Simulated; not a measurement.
# Au2Br6Cs2Cl, a composed functional: a self-consistent calculation at fixed positions

Program: an electronic-structure code (development build), plane waves with its own PAW datasets. The cell is a crystal's, with a point defect. It was generated, and needn't be a real material.

## Input

Lengths are in Å, energies in eV and positions fractional. Keys for the starting density, mixing and convergence are left out.

```yaml
crystal:
  lattice:
    - [-0.019458, 8.005684, 0.010714]
    - [8.0054, -0.019458, 0.026753]
    - [3.973477, 3.985306, -5.776781]
  atoms:
    - { symbol: Au, position: [0.980135, 0.966617, 0.016955] }
    - { symbol: Au, position: [0.529427, 0.502041, 0.978996] }
    - { symbol: Br, position: [0.199416, 0.170917, 0.037324] }
    - { symbol: Br, position: [0.21609, 0.784706, 0.020691] }
    - { symbol: Br, position: [0.737557, 0.778803, 0.018712] }
    - { symbol: Br, position: [0.781821, 0.238024, 0.012816] }
    - { symbol: Br, position: [0.691265, 0.678255, 0.576956] }
    - { symbol: Br, position: [0.27854, 0.29176, 0.4131] }
    - { symbol: Cs, position: [0.735924, 0.2422, 0.503881] }
    - { symbol: Cs, position: [0.221144, 0.767305, 0.498136] }
    - { symbol: Cl, position: [0.538681, 0.216817, 0.214434] }
kpoints:
  mp_grid: { grid: [3, 3, 3], shift: [0.5, 0.0, 0.0] }
magnetization:
  spin_polarized: false
scf:
  occupations: { method: gaussian, width: 0.0166 }
  lower_state_search: "off"
hamiltonian:
  pseudopotentials: { kind: paw }
  xc: { exchange: r2scan, correlation: pbesol }
basis:
  ecutwfc: 500
```

## Result

- Free energy: -55629.6351 eV per cell, -5057.2396 eV per atom (its zero depends on the PAW datasets)
- Energy extrapolated to zero smearing: -55629.6339 eV per cell
- Valence electrons: 105
- k-points at the start of the run: 14
- Spin: not polarised

Electrons near each atom are the smooth valence density's integral over a sphere (radii in Å: Au 1.40, Br 1.40, Cs 1.40, Cl 1.28). The spheres may overlap, only waves up to 11 Å⁻¹ are summed, and the values aren't ionic charges.

| Atom | Electrons |
|---|---|
| Au 1 | 17.93 |
| Au 2 | 18.11 |
| Br 3 | 6.15 |
| Br 4 | 6.21 |
| Br 5 | 6.18 |
| Br 6 | 7.02 |
| Br 7 | 6.22 |
| Br 8 | 6.33 |
| Cs 9 | 6.67 |
| Cs 10 | 6.68 |
| Cl 11 | 7.29 |

Long-wave Fourier components of the smooth valence density, as its integral over the cell times exp(-iG·r), in electrons:

| h k l | d, Å | Re | Im |
|---|---|---|---|
| 0 1 0 | 6.608 | 3.41 | -1.77 |
| 1 0 0 | 6.596 | -4.39 | 6.51 |
| 1 0 1 | 6.579 | -0.75 | 6.18 |
| 0 1 1 | 6.566 | -2.80 | -3.22 |
| 0 0 1 | 5.795 | 33.5 | -8.44 |
| 1 -1 0 | 5.675 | 29.4 | -11.7 |
| 1 1 1 | 5.647 | 36.6 | 1.19 |
| 1 -1 1 | 4.060 | 26.0 | -1.87 |
| 1 1 0 | 4.058 | 31.4 | 2.90 |
| 1 -1 -1 | 4.049 | 33.4 | -4.74 |
| 1 1 2 | 4.031 | 31.8 | -4.98 |
| 2 0 1 | 4.003 | 27.8 | -2.72 |
| 0 2 1 | 4.003 | 27.5 | 11.9 |
| 0 1 -1 | 3.489 | 11.9 | 7.32 |

This state isn't known to be the ground state.
